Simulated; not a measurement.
# TmSe, r2SCAN +U: a self-consistent calculation at fixed positions

Program: an electronic-structure code (development build), plane waves with its own PAW datasets. The cell is strained, with displaced atoms. It was generated, and needn't be a real material.

## Input

Lengths are in Å, energies in eV and positions fractional. Keys for the starting density, mixing and convergence are left out.

```yaml
crystal:
  lattice:
    - [-0.041959, 2.783189, 2.875338]
    - [2.726885, 0.033878, 2.799501]
    - [2.789627, 2.770095, -0.028864]
  atoms:
    - { symbol: Tm, position: [0.499485, 0.534382, 0.440515] }
    - { symbol: Se, position: [0.010213, 0.009284, 0.989445] }
kpoints:
  mp_grid: { grid: [6, 6, 6], shift: [0.0, 0.0, 0.0] }
magnetization:
  spin_polarized: false
scf:
  occupations: { method: fermi_dirac }
hamiltonian:
  pseudopotentials: { kind: paw }
  xc: r2scan
  hubbard:
    projectors: all-electron-ortho-atomic
    sites: [{ species: Tm, l: f, u: 5.44, j: 0.9 }]
basis:
  ecutwfc: 500
```

## Result

- Free energy: -18402.5510 eV per cell, -9201.2755 eV per atom (its zero depends on the PAW datasets)
- Energy extrapolated to zero smearing: -18402.4843 eV per cell
- Valence electrons: 39
- k-points at the start of the run: 112
- Spin: not polarised

Electrons near each atom are the smooth valence density's integral over a sphere (radii in Å: Tm 1.40, Se 1.40). The spheres may overlap, only waves up to 11 Å⁻¹ are summed, and the values aren't ionic charges.

| Atom | Electrons |
|---|---|
| Tm 1 | 21.03 |
| Se 2 | 15.35 |

Eigenvalues of the Hubbard occupation matrices (for one spin):

- Tm 1 4f: 0.43 0.99 0.99 0.99 1.00 1.00 1.00

Long-wave Fourier components of the smooth valence density, as the integral over the cell of the density times exp(-iG·r), in electrons:

| h k l | d, Å | Re | Im |
|---|---|---|---|
| 1 0 0 | 3.277 | -5.06 | -0.80 |
| 0 0 1 | 3.258 | -3.91 | -5.31 |
| 1 1 1 | 3.215 | -4.82 | -3.30 |
| 0 1 0 | 3.163 | -4.63 | 2.85 |
| 1 1 0 | 2.850 | 25.6 | -4.55 |
| 0 1 1 | 2.778 | 25.4 | 2.46 |
| 1 0 1 | 2.759 | 24.4 | 5.56 |
| 1 0 -1 | 2.027 | 18.9 | -5.32 |
| 2 1 1 | 2.000 | 19.2 | 0.97 |
| 0 1 -1 | 1.966 | 17.1 | -7.34 |
| 1 1 2 | 1.966 | 17.5 | 5.92 |
| 1 2 1 | 1.953 | 19.0 | -1.50 |
| 1 -1 0 | 1.950 | 18.7 | 2.43 |
| 2 1 0 | 1.734 | -3.29 | 0.85 |

This state isn't known to be the ground state. Spin polarisation was switched off, and a magnetic state may lie much lower.
